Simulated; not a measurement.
# HfSi6, PBE with spin-orbit coupling: a self-consistent calculation at fixed positions

Program: an electronic-structure code (development build), plane waves with its own PAW datasets. The cell is a known structure type with other elements put in, at an estimated volume. It was generated, and needn't be a real material.

## Input

Lengths are in Å, energies in eV and positions fractional. Keys for the starting density, mixing and convergence are left out.

```yaml
crystal:
  lattice:
    - [4.867045, 0.0, 0.0]
    - [0.0, 4.867045, 0.0]
    - [0.0, 0.0, 4.867045]
  atoms:
    - { symbol: Hf, position: [0.5, 0.5, 0.5] }
    - { symbol: Si, position: [0.0, 0.0, 0.2989] }
    - { symbol: Si, position: [0.0, 0.0, 0.7011] }
    - { symbol: Si, position: [0.2989, 0.0, 0.0] }
    - { symbol: Si, position: [0.7011, 0.0, 0.0] }
    - { symbol: Si, position: [0.0, 0.2989, 0.0] }
    - { symbol: Si, position: [0.0, 0.7011, 0.0] }
kpoints:
  mp_grid: { grid: [4, 4, 4], shift: [0.0, 0.0, 0.0] }
magnetization:
  noncollinear: true
  spin_orbit: true
scf:
  occupations: { method: methfessel_paxton, width: 0.1839 }
hamiltonian:
  pseudopotentials: { kind: paw_fr }
  xc: pbe
basis:
  ecutwfc: 420
```

## Result

- Free energy: -19536.4158 eV per cell, -2790.9165 eV per atom (its zero depends on the PAW datasets)
- Energy extrapolated to zero smearing: -19536.4162 eV per cell
- Valence electrons: 50
- k-points at the start of the run: 10
- Spin: spinor wavefunctions, with every site's spin moment under 0.01 μB

Electrons near each atom are the smooth valence density's integral over a sphere (radii in Å: Hf 1.40, Si 1.40). The spheres may overlap, only waves up to 11 Å⁻¹ are summed, and the values aren't ionic charges.

| Atom | Electrons |
|---|---|
| Hf 1 | 23.55 |
| Si 2 | 5.02 |
| Si 3 | 5.02 |
| Si 4 | 5.02 |
| Si 5 | 5.02 |
| Si 6 | 5.02 |
| Si 7 | 5.02 |

Long-wave Fourier components of the smooth valence density, as its integral over the cell times exp(-iG·r), in electrons:

| h k l | d, Å | Re | Im |
|---|---|---|---|
| 0 0 1 | 4.867 | -13.1 | 0.00 |
| 0 1 0 | 4.867 | -13.1 | 0.00 |
| 1 0 0 | 4.867 | -13.1 | 0.00 |
| 0 1 1 | 3.442 | 20.0 | 0.00 |
| 0 1 -1 | 3.442 | 20.0 | 0.00 |
| 1 0 1 | 3.442 | 20.0 | 0.00 |
| 1 0 -1 | 3.442 | 20.0 | 0.00 |
| 1 1 0 | 3.442 | 20.0 | 0.00 |
| 1 -1 0 | 3.442 | 20.0 | 0.00 |
| 1 1 1 | 2.810 | -18.0 | 0.00 |
| 1 1 -1 | 2.810 | -18.0 | 0.00 |
| 1 -1 1 | 2.810 | -18.0 | 0.00 |
| 1 -1 -1 | 2.810 | -18.0 | 0.00 |
| 0 0 2 | 2.433 | 16.3 | 0.00 |

This state isn't known to be the ground state.
